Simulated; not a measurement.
# C4H5, B3LYP5: a self-consistent calculation at fixed positions

Program: an electronic-structure code (development build), plane waves with its own PAW datasets. The system is an isolated atom, molecule or cluster in a periodic box.

## Input

Lengths are in Å, energies in eV and positions fractional. Keys for the starting density, mixing and convergence are left out.

```yaml
crystal:
  lattice:
    - [9.861514, 0.0, 0.0]
    - [0.0, 13.457897, 0.0]
    - [0.0, 0.0, 10.946539]
  atoms:
    - { symbol: C, position: [0.523931675, 0.628756381, 0.553827387], spin: 1.0 }
    - { symbol: C, position: [0.497311597, 0.562066609, 0.440035901] }
    - { symbol: C, position: [0.482942982, 0.457914572, 0.476521737] }
    - { symbol: C, position: [0.472159332, 0.371889392, 0.508952867] }
    - { symbol: H, position: [0.450633291, 0.61544969, 0.621115607] }
    - { symbol: H, position: [0.515974703, 0.705088086, 0.529594109] }
    - { symbol: H, position: [0.413514548, 0.585204284, 0.391177553] }
    - { symbol: H, position: [0.586485452, 0.570476218, 0.378884393] }
    - { symbol: H, position: [0.453031378, 0.294911914, 0.539909619] }
kpoints:
  mp_grid: { grid: [1, 1, 1], shift: [0, 0, 0] }
magnetization:
  spin_polarized: true
scf:
  occupations: { method: fermi_dirac }
hamiltonian:
  pseudopotentials: { kind: paw }
  xc: b3lyp5
basis:
  ecutwfc: 420
```

## Result

- Free energy: -1082.5621 eV per cell, -120.2847 eV per atom (its zero depends on the PAW datasets)
- Valence electrons: 21
- k-points at the start of the run: 1
- Spin: collinear
- Total spin moment of the cell: about 1.0 μB

Electrons near each atom are the smooth valence density's integral over a sphere (radii in Å: C 1.06, H 0.66). The spheres may overlap, only waves up to 11 Å⁻¹ are summed, and the values aren't ionic charges. The spin moments are the program's own, from other spheres that don't overlap.

| Atom | Electrons | Spin moment, μB |
|---|---|---|
| C 1 | 4.25 | 0.17 |
| C 2 | 4.71 | 0.00 |
| C 3 | 4.57 | 0.00 |
| C 4 | 4.45 | 0.00 |
| H 5 | 0.94 | 0.00 |
| H 6 | 0.91 | 0.00 |
| H 7 | 0.95 | 0.02 |
| H 8 | 0.85 | 0.01 |
| H 9 | 0.81 | 0.00 |

Long-wave Fourier components of the smooth valence density, as its integral over the cell times exp(-iG·r), in electrons:

| h k l | d, Å | Re | Im |
|---|---|---|---|
| 0 1 0 | 13.458 | -15.8 | 1.94 |
| 0 0 1 | 10.947 | -18.8 | -0.64 |
| 1 0 0 | 9.861 | -19.5 | -0.97 |
| 0 1 1 | 8.492 | 13.9 | -0.06 |
| 0 1 -1 | 8.492 | 14.4 | -2.52 |
| 1 1 0 | 7.955 | 13.6 | -1.06 |
| 1 -1 0 | 7.955 | 15.7 | 2.52 |
| 1 0 1 | 7.327 | 17.5 | 1.42 |
| 1 0 -1 | 7.327 | 17.5 | 0.40 |
| 0 2 0 | 6.729 | 4.99 | -2.87 |
| 1 1 1 | 6.435 | -11.8 | -0.68 |
| 1 1 -1 | 6.435 | -12.4 | 1.71 |
| 1 -1 1 | 6.435 | -14.4 | -2.86 |
| 1 -1 -1 | 6.435 | -13.9 | -0.93 |

This state isn't known to be the ground state.
